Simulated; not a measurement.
# CoO2H, r2SCAN50: a self-consistent calculation at fixed positions

Program: an electronic-structure code (development build), plane waves with its own PAW datasets. The cell matches entry 9009885 of the Crystallography Open Database, at 0.974 times its volume per atom.

## Input

Lengths are in Å, energies in eV and positions fractional. Keys for the starting density, mixing and convergence are left out.

```yaml
crystal:
  lattice:
    - [2.828607, 0.0, 0.0]
    - [-1.414303, 2.449649, 0.0]
    - [-1.414303, 0.81655, 4.411724]
  atoms:
    - { symbol: Co, position: [0.0, 0.0, 0.0], spin: 3.0 }
    - { symbol: O, position: [0.4051, 0.5949, 0.2153] }
    - { symbol: O, position: [0.5949, 0.4051, 0.7847] }
    - { symbol: H, position: [0.5, 0.5, 0.5] }
kpoints:
  mp_grid: { grid: [7, 7, 4], shift: [0, 0, 0] }
magnetization:
  spin_polarized: true
scf:
  occupations: { method: fermi_dirac }
hamiltonian:
  pseudopotentials: { kind: paw }
  xc: r2scan50
basis:
  ecutwfc: 500
```

## Result

- Free energy: -6278.6030 eV per cell, -1569.6507 eV per atom (its zero depends on the PAW datasets)
- Energy extrapolated to zero smearing: -6278.6030 eV per cell
- Valence electrons: 30
- k-points at the start of the run: 60
- Spin: collinear, with every site's spin moment under 0.01 μB

Electrons near each atom are the smooth valence density's integral over a sphere (radii in Å: Co 1.39, O 0.95, H 0.66). The spheres may overlap, only waves up to 11 Å⁻¹ are summed, and the values aren't ionic charges.

| Atom | Electrons |
|---|---|
| Co 1 | 18.02 |
| O 2 | 5.91 |
| O 3 | 5.91 |
| H 4 | 0.71 |

Long-wave Fourier components of the smooth valence density, as its integral over the cell times exp(-iG·r), in electrons:

| h k l | d, Å | Re | Im |
|---|---|---|---|
| 0 0 1 | 4.412 | 15.9 | 0.00 |
| 0 1 0 | 2.409 | 4.26 | 0.00 |
| 1 0 0 | 2.409 | 4.26 | 0.00 |
| 1 -1 -1 | 2.409 | 4.26 | 0.00 |
| 0 1 1 | 2.297 | 13.6 | 0.00 |
| 1 0 -1 | 2.297 | 13.6 | 0.00 |
| 1 -1 0 | 2.297 | 13.6 | 0.00 |
| 0 0 2 | 2.206 | 4.30 | 0.00 |
| 0 1 -1 | 1.969 | 5.34 | 0.00 |
| 1 0 1 | 1.969 | 5.34 | 0.00 |
| 1 -1 -2 | 1.969 | 5.34 | 0.00 |
| 1 0 -2 | 1.798 | 13.5 | 0.00 |
| 1 -1 1 | 1.798 | 13.5 | 0.00 |
| 0 1 2 | 1.798 | 13.5 | 0.00 |

This state isn't known to be the ground state. A hybrid can settle in a wrong state on a partly filled d or f shell, so these values are doubtful.
